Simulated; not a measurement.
# Nd2O2I2, PBEsol +U: a self-consistent calculation at fixed positions

Program: an electronic-structure code (development build), plane waves with its own PAW datasets. The cell is a known structure type with other elements put in, at an estimated volume. It was generated, and needn't be a real material.

## Input

Lengths are in Å, energies in eV and positions fractional. Keys for the starting density, mixing and convergence are left out.

```yaml
crystal:
  lattice:
    - [4.285451, 0.0, 0.0]
    - [0.0, 4.285451, 0.0]
    - [0.0, 0.0, 7.608355]
  atoms:
    - { symbol: Nd, position: [0.0, 0.5, 0.164] }
    - { symbol: Nd, position: [0.5, 0.0, 0.836] }
    - { symbol: O, position: [0.0, 0.0, 0.0] }
    - { symbol: O, position: [0.5, 0.5, 0.0] }
    - { symbol: I, position: [0.0, 0.5, 0.635] }
    - { symbol: I, position: [0.5, 0.0, 0.365] }
kpoints:
  mp_grid: { grid: [4, 4, 3], shift: [0.5, 0.5, 0.5] }
magnetization:
  spin_polarized: true
scf:
  occupations: { method: fermi_dirac }
hamiltonian:
  pseudopotentials: { kind: paw }
  xc: pbesol
  hubbard:
    projectors: all-electron-ortho-atomic
    sites: [{ species: Nd, l: f, u_eff: 4.39 }]
    double_counting: amf
basis:
  ecutwfc: 420
```

## Result

- Free energy: -30474.8206 eV per cell, -5079.1368 eV per atom (its zero depends on the PAW datasets)
- Energy extrapolated to zero smearing: -30474.8206 eV per cell
- Valence electrons: 74
- k-points at the start of the run: 24 (the crystal's symmetry wasn't imposed)
- Spin: collinear
- Total spin moment of the cell: about 2.0 μB

Electrons near each atom are the smooth valence density's integral over a sphere (radii in Å: Nd 1.40, O 0.95, I 1.40). The spheres may overlap, only waves up to 11 Å⁻¹ are summed, and the values aren't ionic charges. The spin moments are the program's own, from other spheres that don't overlap.

| Atom | Electrons | Spin moment, μB |
|---|---|---|
| Nd 1 | 11.40 | 0.95 |
| Nd 2 | 11.40 | 0.95 |
| O 3 | 5.58 | 0.00 |
| O 4 | 5.58 | 0.00 |
| I 5 | 15.15 | 0.00 |
| I 6 | 15.15 | 0.00 |

Long-wave Fourier components of the smooth valence density, as its integral over the cell times exp(-iG·r), in electrons:

| h k l | d, Å | Re | Im |
|---|---|---|---|
| 0 0 1 | 7.608 | 3.60 | 0.00 |
| 0 0 2 | 3.804 | -0.57 | 0.00 |
| 0 1 1 | 3.734 | 0.00 | -3.86 |
| 0 1 -1 | 3.734 | 0.00 | 3.86 |
| 1 0 1 | 3.734 | 0.00 | 3.86 |
| 1 0 -1 | 3.734 | 0.00 | -3.86 |
| 1 1 0 | 3.030 | -24.5 | 0.00 |
| 1 -1 0 | 3.030 | -24.5 | 0.00 |
| 0 1 2 | 2.845 | 0.00 | 29.9 |
| 0 1 -2 | 2.845 | 0.00 | -29.9 |
| 1 0 2 | 2.845 | 0.00 | -29.9 |
| 1 0 -2 | 2.845 | 0.00 | 29.9 |
| 1 1 1 | 2.815 | 15.2 | 0.00 |
| 1 1 -1 | 2.815 | 15.2 | 0.00 |

This state isn't known to be the ground state. An open f shell has many self-consistent states, and a run often ends in a higher one.
